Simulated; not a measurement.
# Ge2Pt6, HSE06: a self-consistent calculation at fixed positions

Program: an electronic-structure code (development build), plane waves with its own PAW datasets. The cell is a known structure type with other elements put in, at an estimated volume. It was generated, and needn't be a real material.

## Input

Lengths are in Å, energies in eV and positions fractional. Keys for the starting density, mixing and convergence are left out.

```yaml
crystal:
  lattice:
    - [5.145972, 0.0, 0.0]
    - [0.0, 5.145972, 0.0]
    - [0.0, 0.0, 5.145972]
  atoms:
    - { symbol: Ge, position: [0.0, 0.0, 0.0] }
    - { symbol: Ge, position: [0.5, 0.5, 0.5] }
    - { symbol: Pt, position: [0.25, 0.0, 0.5] }
    - { symbol: Pt, position: [0.5, 0.75, 0.0] }
    - { symbol: Pt, position: [0.75, 0.0, 0.5] }
    - { symbol: Pt, position: [0.5, 0.25, 0.0] }
    - { symbol: Pt, position: [0.0, 0.5, 0.75] }
    - { symbol: Pt, position: [0.0, 0.5, 0.25] }
kpoints:
  mp_grid: { grid: [2, 2, 2], shift: [0, 0, 0] }
magnetization:
  spin_polarized: false
scf:
  occupations: { method: fermi_dirac }
hamiltonian:
  pseudopotentials: { kind: paw }
  xc: hse06
basis:
  ecutwfc: 420
```

## Result

The hybrid ran on the mesh above. Its free energy and density were then corrected to a 4×4×4 mesh, by adding the change that a PBE run showed between the two meshes.

- Free energy: -83741.4340 eV per cell, -10467.6792 eV per atom (its zero depends on the PAW datasets)
- Valence electrons: 136
- k-points at the start of the run: 4
- Spin: not polarised

Electrons near each atom are the smooth valence density's integral over a sphere (radii in Å: Ge 1.40, Pt 1.40). The spheres may overlap, only waves up to 11 Å⁻¹ are summed, and the values aren't ionic charges.

| Atom | Electrons |
|---|---|
| Ge 1 | 12.66 |
| Ge 2 | 12.66 |
| Pt 3 | 16.94 |
| Pt 4 | 16.94 |
| Pt 5 | 16.94 |
| Pt 6 | 16.94 |
| Pt 7 | 16.94 |
| Pt 8 | 16.94 |

Long-wave Fourier components of the smooth valence density, as its integral over the cell times exp(-iG·r), in electrons:

| h k l | d, Å | Re | Im |
|---|---|---|---|
| 0 1 1 | 3.639 | -4.24 | 0.00 |
| 0 1 -1 | 3.639 | -4.24 | 0.00 |
| 1 0 1 | 3.639 | -4.24 | 0.00 |
| 1 0 -1 | 3.639 | -4.24 | 0.00 |
| 1 1 0 | 3.639 | -4.24 | 0.00 |
| 1 -1 0 | 3.639 | -4.24 | 0.00 |
| 0 0 2 | 2.573 | 35.9 | 0.00 |
| 0 2 0 | 2.573 | 35.9 | 0.00 |
| 2 0 0 | 2.573 | 35.9 | 0.00 |
| 0 1 2 | 2.301 | 32.0 | 0.00 |
| 0 1 -2 | 2.301 | 32.0 | 0.00 |
| 0 2 1 | 2.301 | -32.0 | 0.00 |
| 0 2 -1 | 2.301 | -32.0 | 0.00 |
| 1 0 2 | 2.301 | -32.0 | 0.00 |

This state isn't known to be the ground state.
